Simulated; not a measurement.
# BaErO3, r2SCAN: a self-consistent calculation at fixed positions

Program: an electronic-structure code (development build), plane waves with its own PAW datasets. The cell is a known structure type with other elements put in, at an estimated volume. It was generated, and needn't be a real material.

## Input

Lengths are in Å, energies in eV and positions fractional. Keys for the starting density, mixing and convergence are left out.

```yaml
crystal:
  lattice:
    - [4.429431, 0.0, 0.0]
    - [0.0, 4.429431, 0.0]
    - [0.0, 0.0, 4.429431]
  atoms:
    - { symbol: Ba, position: [0.0, 0.0, 0.0] }
    - { symbol: Er, position: [0.5, 0.5, 0.5] }
    - { symbol: O, position: [0.5, 0.5, 0.0] }
    - { symbol: O, position: [0.0, 0.5, 0.5] }
    - { symbol: O, position: [0.5, 0.0, 0.5] }
kpoints:
  mp_grid: { grid: [4, 4, 4], shift: [0.5, 0.5, 0.5] }
magnetization:
  spin_polarized: false
scf:
  occupations: { method: fermi_dirac }
  lower_state_search: standard
hamiltonian:
  pseudopotentials: { kind: paw }
  xc: r2scan
basis:
  ecutwfc: 500
```

## Result

- Free energy: -19773.5321 eV per cell, -3954.7064 eV per atom (its zero depends on the PAW datasets)
- Energy extrapolated to zero smearing: -19773.3952 eV per cell
- Valence electrons: 50
- k-points at the start of the run: 32 (the crystal's symmetry wasn't imposed)
- Spin: not polarised

Electrons near each atom are the smooth valence density's integral over a sphere (radii in Å: Ba 1.40, Er 1.40, O 0.95). The spheres may overlap, only waves up to 11 Å⁻¹ are summed, and the values aren't ionic charges.

| Atom | Electrons |
|---|---|
| Ba 1 | 7.28 |
| Er 2 | 20.15 |
| O 3 | 5.61 |
| O 4 | 5.61 |
| O 5 | 5.61 |

Long-wave Fourier components of the smooth valence density, as its integral over the cell times exp(-iG·r), in electrons:

| h k l | d, Å | Re | Im |
|---|---|---|---|
| 0 0 1 | 4.429 | -17.2 | 0.00 |
| 0 1 0 | 4.429 | -17.2 | 0.00 |
| 1 0 0 | 4.429 | -17.2 | 0.00 |
| 0 1 1 | 3.132 | 13.8 | 0.00 |
| 0 1 -1 | 3.132 | 13.8 | 0.00 |
| 1 0 1 | 3.132 | 13.8 | 0.00 |
| 1 0 -1 | 3.132 | 13.8 | 0.00 |
| 1 1 0 | 3.132 | 13.8 | 0.00 |
| 1 -1 0 | 3.132 | 13.8 | 0.00 |
| 1 1 1 | 2.557 | 1.55 | 0.00 |
| 1 1 -1 | 2.557 | 1.60 | 0.00 |
| 1 -1 1 | 2.557 | 1.60 | 0.00 |
| 1 -1 -1 | 2.557 | 1.60 | 0.00 |
| 0 0 2 | 2.215 | 23.2 | 0.00 |

This state isn't known to be the ground state.
